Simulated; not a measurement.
# ReO6YSr2, r2SCAN: a self-consistent calculation at fixed positions

Program: an electronic-structure code (development build), plane waves with its own PAW datasets. The cell matches entry 1534232 of the Crystallography Open Database, at 0.983 times its volume per atom.

## Input

Lengths are in Å, energies in eV and positions fractional. Keys for the starting density, mixing and convergence are left out.

```yaml
crystal:
  lattice:
    - [0.0, 4.075535, 4.075535]
    - [4.075535, 0.0, 4.075535]
    - [4.075535, 4.075535, 0.0]
  atoms:
    - { symbol: Re, position: [0.0, 0.0, 0.0] }
    - { symbol: O, position: [0.75, 0.25, 0.25] }
    - { symbol: O, position: [0.25, 0.75, 0.25] }
    - { symbol: O, position: [0.25, 0.75, 0.75] }
    - { symbol: O, position: [0.75, 0.25, 0.75] }
    - { symbol: O, position: [0.25, 0.25, 0.75] }
    - { symbol: O, position: [0.75, 0.75, 0.25] }
    - { symbol: "Y", position: [0.5, 0.5, 0.5] }
    - { symbol: Sr, position: [0.25, 0.25, 0.25] }
    - { symbol: Sr, position: [0.75, 0.75, 0.75] }
kpoints:
  mp_grid: { grid: [4, 4, 4], shift: [0.0, 0.0, 0.0] }
magnetization:
  spin_polarized: false
scf:
  occupations: { method: methfessel_paxton, width: 0.2604 }
  lower_state_search: "off"
hamiltonian:
  pseudopotentials: { kind: paw }
  xc: r2scan
basis:
  ecutwfc: 500
```

## Result

- Free energy: -25273.0345 eV per cell, -2527.3034 eV per atom (its zero depends on the PAW datasets)
- Energy extrapolated to zero smearing: -25273.0335 eV per cell
- Valence electrons: 82
- k-points at the start of the run: 8
- Spin: not polarised

Electrons near each atom are the smooth valence density's integral over a sphere (radii in Å: Re 1.40, O 0.95, Y 1.40, Sr 1.40). The spheres may overlap, only waves up to 11 Å⁻¹ are summed, and the values aren't ionic charges.

| Atom | Electrons |
|---|---|
| Re 1 | 13.87 |
| O 2 | 5.76 |
| O 3 | 5.76 |
| O 4 | 5.76 |
| O 5 | 5.76 |
| O 6 | 5.76 |
| O 7 | 5.76 |
| Y 8 | 10.01 |
| Sr 9 | 7.97 |
| Sr 10 | 7.97 |

Long-wave Fourier components of the smooth valence density, as its integral over the cell times exp(-iG·r), in electrons:

| h k l | d, Å | Re | Im |
|---|---|---|---|
| 0 0 1 | 4.706 | 3.39 | 0.00 |
| 0 1 0 | 4.706 | 3.39 | 0.00 |
| 1 0 0 | 4.706 | 3.39 | 0.00 |
| 1 1 1 | 4.706 | 3.39 | 0.00 |
| 0 1 1 | 4.075 | 15.6 | 0.00 |
| 1 0 1 | 4.075 | 15.6 | 0.00 |
| 1 1 0 | 4.075 | 15.6 | 0.00 |
| 0 1 -1 | 2.882 | 12.8 | 0.00 |
| 1 0 -1 | 2.882 | 12.8 | 0.00 |
| 1 1 2 | 2.882 | 12.8 | 0.00 |
| 1 2 1 | 2.882 | 12.8 | 0.00 |
| 1 -1 0 | 2.882 | 12.8 | 0.00 |
| 2 1 1 | 2.882 | 12.8 | 0.00 |
| 0 1 2 | 2.458 | 2.20 | 0.00 |

This state isn't known to be the ground state.
